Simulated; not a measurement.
# O2HgCs2, B3LYP5: a self-consistent calculation at fixed positions

Program: an electronic-structure code (development build), plane waves with its own PAW datasets. The cell is strained, with displaced atoms. It was generated, and needn't be a real material.

## Input

Lengths are in Å, energies in eV and positions fractional. Keys for the starting density, mixing and convergence are left out.

```yaml
crystal:
  lattice:
    - [-0.093938, 4.553846, 0.005932]
    - [4.286482, -0.093938, 0.073625]
    - [1.973479, 2.22006, -7.328127]
  atoms:
    - { symbol: O, position: [0.127047, 0.15629, 0.729465] }
    - { symbol: O, position: [0.846214, 0.85063, 0.258095] }
    - { symbol: Hg, position: [0.996616, 0.991962, 0.995172] }
    - { symbol: Cs, position: [0.334472, 0.346782, 0.313899] }
    - { symbol: Cs, position: [0.646101, 0.642806, 0.690925] }
kpoints:
  mp_grid: { grid: [3, 3, 1], shift: [0, 0, 0] }
magnetization:
  spin_polarized: false
scf:
  occupations: { method: gaussian, width: 0.1561 }
hamiltonian:
  pseudopotentials: { kind: paw }
  xc: b3lyp5
basis:
  ecutwfc: 420
```

## Result

The hybrid ran on the mesh above. Its free energy and density were then corrected to a 4×4×3 mesh, by adding the change that a BLYP run showed between the two meshes.

- Free energy: -26318.2890 eV per cell, -5263.6578 eV per atom (its zero depends on the PAW datasets)
- Valence electrons: 50
- k-points at the start of the run: 5
- Spin: not polarised

Electrons near each atom are the smooth valence density's integral over a sphere (radii in Å: O 0.95, Hg 1.40, Cs 1.40). The spheres may overlap, only waves up to 11 Å⁻¹ are summed, and the values aren't ionic charges.

| Atom | Electrons |
|---|---|
| O 1 | 5.61 |
| O 2 | 5.62 |
| Hg 3 | 18.92 |
| Cs 4 | 6.69 |
| Cs 5 | 6.70 |

Long-wave Fourier components of the smooth valence density, as the integral over the cell of the density times exp(-iG·r), in electrons:

| h k l | d, Å | Re | Im |
|---|---|---|---|
| 0 0 1 | 7.365 | 11.6 | 0.59 |
| 1 0 0 | 4.353 | 16.9 | 0.56 |
| 1 0 1 | 4.343 | 17.7 | 1.50 |
| 0 1 0 | 4.149 | 15.6 | 0.45 |
| 0 1 1 | 4.075 | 18.3 | 1.29 |
| 0 0 2 | 3.682 | -2.08 | 0.26 |
| 1 0 -1 | 3.344 | 12.6 | 0.06 |
| 1 0 2 | 3.331 | 13.2 | 0.12 |
| 0 1 -1 | 3.283 | 11.8 | 1.11 |
| 1 -1 0 | 3.187 | 29.2 | 0.80 |
| 0 1 2 | 3.174 | 12.8 | 1.08 |
| 1 1 1 | 3.054 | 27.8 | 2.69 |
| 1 -1 1 | 2.949 | 8.81 | -0.23 |
| 1 -1 -1 | 2.901 | 9.56 | -0.84 |

This state isn't known to be the ground state.
